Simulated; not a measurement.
# Zr2O8Ge2, r2SCAN: a self-consistent calculation at fixed positions

Program: an electronic-structure code (development build), plane waves with its own PAW datasets. The cell is a known structure type with other elements put in, at an estimated volume, with no exact symmetry. It was generated, and needn't be a real material.

## Input

Lengths are in Å, energies in eV and positions fractional. Keys for the starting density, mixing and convergence are left out.

```yaml
crystal:
  lattice:
    - [0.04237161, 4.80077277, -0.00846562]
    - [4.79276015, 0.04237161, 0.01629926]
    - [2.39989647, 2.43074867, -5.22155639]
  atoms:
    - { symbol: Zr, position: [0.492882, 0.481783, 0.993956] }
    - { symbol: Zr, position: [0.241924, 0.750015, 0.527923] }
    - { symbol: O, position: [0.261779, 0.329308, 0.841978] }
    - { symbol: O, position: [0.076491, 0.126762, 0.339459] }
    - { symbol: O, position: [0.904071, 0.753343, 0.849219] }
    - { symbol: O, position: [0.595824, 0.47293, 0.302101] }
    - { symbol: O, position: [0.456152, 0.923972, 0.665321] }
    - { symbol: O, position: [0.617722, 0.090119, 0.170261] }
    - { symbol: O, position: [0.824662, 0.441617, 0.709141] }
    - { symbol: O, position: [0.159131, 0.726714, 0.170582] }
    - { symbol: Ge, position: [0.032414, 0.986552, 0.964802] }
    - { symbol: Ge, position: [0.761947, 0.25162, 0.484665] }
kpoints:
  mp_grid: { grid: [4, 4, 4], shift: [0.0, 0.0, 0.0] }
magnetization:
  spin_polarized: false
scf:
  occupations: { method: tetrahedron }
  lower_state_search: "off"
hamiltonian:
  pseudopotentials: { kind: paw }
  xc: r2scan
basis:
  ecutwfc: 500
```

## Result

- Free energy: -21553.0992 eV per cell, -1796.0916 eV per atom (its zero depends on the PAW datasets)
- Valence electrons: 100
- k-points at the start of the run: 36
- Spin: not polarised

Electrons near each atom are the smooth valence density's integral over a sphere (radii in Å: Zr 1.40, O 0.95, Ge 1.40). The spheres may overlap, only waves up to 11 Å⁻¹ are summed, and the values aren't ionic charges.

| Atom | Electrons |
|---|---|
| Zr 1 | 10.73 |
| Zr 2 | 10.44 |
| O 3 | 5.96 |
| O 4 | 5.94 |
| O 5 | 5.94 |
| O 6 | 5.91 |
| O 7 | 5.92 |
| O 8 | 5.81 |
| O 9 | 5.86 |
| O 10 | 5.89 |
| Ge 11 | 14.71 |
| Ge 12 | 14.86 |

Long-wave Fourier components of the smooth valence density, as the integral over the cell of the density times exp(-iG·r), in electrons:

| h k l | d, Å | Re | Im |
|---|---|---|---|
| 0 0 1 | 5.225 | 2.60 | 2.80 |
| 1 0 1 | 4.368 | 5.72 | -3.06 |
| 0 1 0 | 4.367 | 2.49 | -4.19 |
| 1 0 0 | 4.356 | 4.61 | 1.18 |
| 0 1 1 | 4.345 | -3.26 | 4.34 |
| 1 1 1 | 3.422 | 0.06 | 0.10 |
| 1 -1 0 | 3.362 | -2.62 | -10.3 |
| 1 1 0 | 2.866 | 27.0 | -0.89 |
| 1 1 2 | 2.860 | 28.4 | 5.26 |
| 1 -1 1 | 2.837 | 29.4 | -2.77 |
| 0 1 -1 | 2.827 | 6.90 | 8.24 |
| 1 0 2 | 2.824 | 3.94 | 10.7 |
| 1 -1 -1 | 2.818 | 26.3 | -5.70 |
| 1 0 -1 | 2.815 | 3.38 | -10.8 |

This state isn't known to be the ground state.
